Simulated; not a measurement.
# Mn2W2O8, PBE +U: a self-consistent calculation at fixed positions

Program: an electronic-structure code (development build), plane waves with its own PAW datasets. The cell is strained, with displaced atoms. It was generated, and needn't be a real material.

## Input

Lengths are in Å, energies in eV and positions fractional. Keys for the starting density, mixing and convergence are left out.

```yaml
crystal:
  lattice:
    - [4.660547, 0.044047, -0.096531]
    - [0.052562, 5.804263, -0.043075]
    - [-0.195874, -0.038262, 4.896839]
  atoms:
    - { symbol: Mn, position: [0.512463, 0.684985, 0.249953], spin: 4.5 }
    - { symbol: Mn, position: [0.497798, 0.310913, 0.751], spin: -4.5 }
    - { symbol: W, position: [0.002812, 0.172163, 0.242679], spin: 1.0 }
    - { symbol: W, position: [0.993812, 0.821592, 0.749395], spin: -1.0 }
    - { symbol: O, position: [0.208688, 0.105922, 0.947487] }
    - { symbol: O, position: [0.78605, 0.10303, 0.569013] }
    - { symbol: O, position: [0.788792, 0.892471, 0.054526] }
    - { symbol: O, position: [0.22575, 0.904982, 0.445163] }
    - { symbol: O, position: [0.239428, 0.372775, 0.392784] }
    - { symbol: O, position: [0.749294, 0.372346, 0.109985] }
    - { symbol: O, position: [0.741237, 0.620332, 0.609531] }
    - { symbol: O, position: [0.236239, 0.627676, 0.900042] }
kpoints:
  mp_grid: { grid: [4, 3, 4], shift: [0.0, 0.5, 0.5] }
magnetization:
  spin_polarized: true
scf:
  occupations: { method: fermi_dirac }
hamiltonian:
  pseudopotentials: { kind: paw }
  xc: pbe
  hubbard:
    projectors: all-electron-ortho-atomic
    sites:
      - { species: Mn, l: d, u_eff: 2.77 }
      - { species: W, l: d, u_eff: 2.13 }
basis:
  ecutwfc: 420
```

## Result

- Free energy: -33103.5797 eV per cell, -2758.6316 eV per atom (its zero depends on the PAW datasets)
- Energy extrapolated to zero smearing: -33103.5797 eV per cell
- Valence electrons: 106
- k-points at the start of the run: 24
- Spin: collinear
- Total spin moment of the cell: about 0.0 μB

Electrons near each atom are the smooth valence density's integral over a sphere (radii in Å: Mn 1.40, W 1.40, O 0.95). The spheres may overlap, only waves up to 11 Å⁻¹ are summed, and the values aren't ionic charges. The spin moments are the program's own, from other spheres that don't overlap.

| Atom | Electrons | Spin moment, μB |
|---|---|---|
| Mn 1 | 14.27 | 4.04 |
| Mn 2 | 14.26 | -4.02 |
| W 3 | 14.07 | -0.02 |
| W 4 | 13.97 | 0.02 |
| O 5 | 5.88 | -0.01 |
| O 6 | 5.82 | -0.01 |
| O 7 | 5.87 | 0.01 |
| O 8 | 5.80 | 0.01 |
| O 9 | 5.86 | 0.00 |
| O 10 | 5.87 | 0.00 |
| O 11 | 5.84 | 0.00 |
| O 12 | 5.88 | 0.00 |

Long-wave Fourier components of the smooth valence density, as its integral over the cell times exp(-iG·r), in electrons:

| h k l | d, Å | Re | Im |
|---|---|---|---|
| 0 1 0 | 5.803 | 2.13 | -0.31 |
| 0 0 1 | 4.891 | 0.82 | 0.18 |
| 1 0 0 | 4.652 | 0.55 | 1.01 |
| 0 1 -1 | 3.767 | -1.00 | -0.30 |
| 0 1 1 | 3.714 | 1.15 | 0.23 |
| 1 1 0 | 3.662 | 18.1 | -0.71 |
| 1 -1 0 | 3.599 | 20.9 | -0.50 |
| 1 0 -1 | 3.478 | 1.33 | 0.01 |
| 1 0 1 | 3.274 | 0.99 | 0.16 |
| 1 1 -1 | 3.014 | 32.4 | 0.47 |
| 1 -1 -1 | 2.953 | -29.5 | 0.91 |
| 0 2 0 | 2.901 | -17.8 | -0.80 |
| 1 1 1 | 2.855 | -30.1 | 1.29 |
| 1 -1 1 | 2.848 | 29.2 | -0.91 |

This state isn't known to be the ground state.
